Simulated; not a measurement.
# Cd6Al2, r2SCAN: a self-consistent calculation at fixed positions

Program: an electronic-structure code (development build), plane waves with its own PAW datasets. The cell is a known structure type with other elements put in, then strained and with its atoms displaced. It was generated, and needn't be a real material.

## Input

Lengths are in Å, energies in eV and positions fractional. Keys for the starting density, mixing and convergence are left out.

```yaml
crystal:
  lattice:
    - [3.303164, 5.209285, -0.00379]
    - [3.324483, -5.222817, 0.012464]
    - [-0.006042, 0.007188, -4.604161]
  atoms:
    - { symbol: Cd, position: [0.301605, 0.104018, 0.766555] }
    - { symbol: Cd, position: [0.692541, 0.855193, 0.299311] }
    - { symbol: Cd, position: [0.136928, 0.320945, 0.25219] }
    - { symbol: Cd, position: [0.917014, 0.681532, 0.749215] }
    - { symbol: Cd, position: [0.865717, 0.224002, 0.792503] }
    - { symbol: Cd, position: [0.185464, 0.852931, 0.291082] }
    - { symbol: Al, position: [0.383487, 0.61949, 0.782584] }
    - { symbol: Al, position: [0.649198, 0.360422, 0.251883] }
kpoints:
  mp_grid: { grid: [3, 3, 4], shift: [0.5, 0.0, 0.5] }
magnetization:
  spin_polarized: false
scf:
  occupations: { method: fermi_dirac, width: 0.0242 }
  lower_state_search: "off"
hamiltonian:
  pseudopotentials: { kind: paw }
  xc: r2scan
basis:
  ecutwfc: 500
```

## Result

- Free energy: -50687.3555 eV per cell, -6335.9194 eV per atom (its zero depends on the PAW datasets)
- Energy extrapolated to zero smearing: -50687.3520 eV per cell
- Valence electrons: 126
- k-points at the start of the run: 18
- Spin: not polarised

Electrons near each atom are the smooth valence density's integral over a sphere (radii in Å: Cd 1.40, Al 1.40). The spheres may overlap, only waves up to 11 Å⁻¹ are summed, and the values aren't ionic charges.

| Atom | Electrons |
|---|---|
| Cd 1 | 18.91 |
| Cd 2 | 18.78 |
| Cd 3 | 18.88 |
| Cd 4 | 18.93 |
| Cd 5 | 18.90 |
| Cd 6 | 18.93 |
| Al 7 | 1.85 |
| Al 8 | 1.84 |

Long-wave Fourier components of the smooth valence density, as its integral over the cell times exp(-iG·r), in electrons:

| h k l | d, Å | Re | Im |
|---|---|---|---|
| 0 1 0 | 5.604 | 20.7 | -0.16 |
| 1 0 0 | 5.584 | 31.0 | -7.54 |
| 1 -1 0 | 5.216 | 3.43 | -4.51 |
| 0 0 1 | 4.604 | -3.23 | 0.63 |
| 0 1 -1 | 3.564 | -20.9 | -8.07 |
| 1 0 -1 | 3.553 | 16.0 | -6.53 |
| 1 0 1 | 3.551 | -12.2 | 7.96 |
| 0 1 1 | 3.551 | 14.4 | -14.3 |
| 1 -1 1 | 3.457 | 26.4 | -7.69 |
| 1 -1 -1 | 3.446 | -31.4 | 9.83 |
| 1 1 0 | 3.314 | -23.7 | -10.4 |
| 1 -2 0 | 3.084 | -26.3 | -10.7 |
| 2 -1 0 | 3.074 | -32.7 | -2.79 |
| 0 2 0 | 2.802 | -31.9 | 8.57 |

This state isn't known to be the ground state.
